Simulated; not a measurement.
# O2Cm, PBE +U: a self-consistent calculation at fixed positions

Program: an electronic-structure code (development build), plane waves with its own PAW datasets. The cell is a crystal's, with a point defect. It was generated, and needn't be a real material.

## Input

Lengths are in Å, energies in eV and positions fractional. Keys for the starting density, mixing and convergence are left out.

```yaml
crystal:
  lattice:
    - [0.004683, 2.64293, 2.831861]
    - [2.59692, 0.055154, 2.78139]
    - [2.635815, 2.631353, 0.01626]
  atoms:
    - { symbol: O, position: [0.007422, 0.993789, 0.976631], spin: 0.0 }
    - { symbol: O, position: [0.241462, 0.233937, 0.250101], spin: 0.0 }
    - { symbol: Cm, position: [0.719021, 0.731681, 0.790471], spin: 7.0 }
kpoints:
  mp_grid: { grid: [6, 6, 6], shift: [0.0, 0.5, 0.5] }
magnetization:
  spin_polarized: true
scf:
  occupations: { method: fermi_dirac }
hamiltonian:
  pseudopotentials: { kind: paw }
  xc: pbe
  hubbard:
    projectors: all-electron-ortho-atomic
    sites: [{ species: Cm, l: f, u_eff: 4.01 }]
    double_counting: amf
basis:
  ecutwfc: 420
```

## Result

- Free energy: -17332.6352 eV per cell, -5777.5451 eV per atom (its zero depends on the PAW datasets)
- Energy extrapolated to zero smearing: -17332.6141 eV per cell
- Valence electrons: 30
- k-points at the start of the run: 108
- Spin: collinear
- Total spin moment of the cell: about 0.0 μB

Electrons near each atom are the smooth valence density's integral over a sphere (radii in Å: O 0.95, Cm 1.40). The spheres may overlap, only waves up to 11 Å⁻¹ are summed, and the values aren't ionic charges. The spin moments are the program's own, from other spheres that don't overlap.

| Atom | Electrons | Spin moment, μB |
|---|---|---|
| O 1 | 5.70 | -0.36 |
| O 2 | 5.52 | -0.43 |
| Cm 3 | 15.46 | 0.69 |

Eigenvalues of the Hubbard occupation matrices (spin up; spin down):

- Cm 3 5f: 0.02 0.02 0.03 0.89 0.98 0.98 0.99; 0.02 0.03 0.04 0.07 1.00 1.00 1.00

Long-wave Fourier components of the smooth valence density, as the integral over the cell of the density times exp(-iG·r), in electrons:

| h k l | d, Å | Re | Im |
|---|---|---|---|
| 1 1 1 | 3.113 | 4.45 | -4.74 |
| 1 0 0 | 3.102 | 2.96 | 4.93 |
| 0 0 1 | 3.088 | 7.06 | 5.64 |
| 0 1 0 | 3.027 | 3.92 | 5.29 |
| 1 1 0 | 2.798 | -8.43 | -3.40 |
| 0 1 1 | 2.614 | -8.16 | 1.47 |
| 1 0 1 | 2.609 | -8.17 | 0.68 |
| 2 1 1 | 1.932 | 10.5 | 2.09 |
| 1 0 -1 | 1.922 | 10.2 | 1.77 |
| 1 2 1 | 1.898 | 10.2 | 2.01 |
| 0 1 -1 | 1.885 | 10.0 | 1.71 |
| 1 1 2 | 1.862 | 9.88 | 0.26 |
| 1 -1 0 | 1.831 | 9.68 | 0.02 |
| 2 1 0 | 1.680 | 3.61 | -1.20 |

This state isn't known to be the ground state. An open f shell has many self-consistent states, and a run often ends in a higher one.
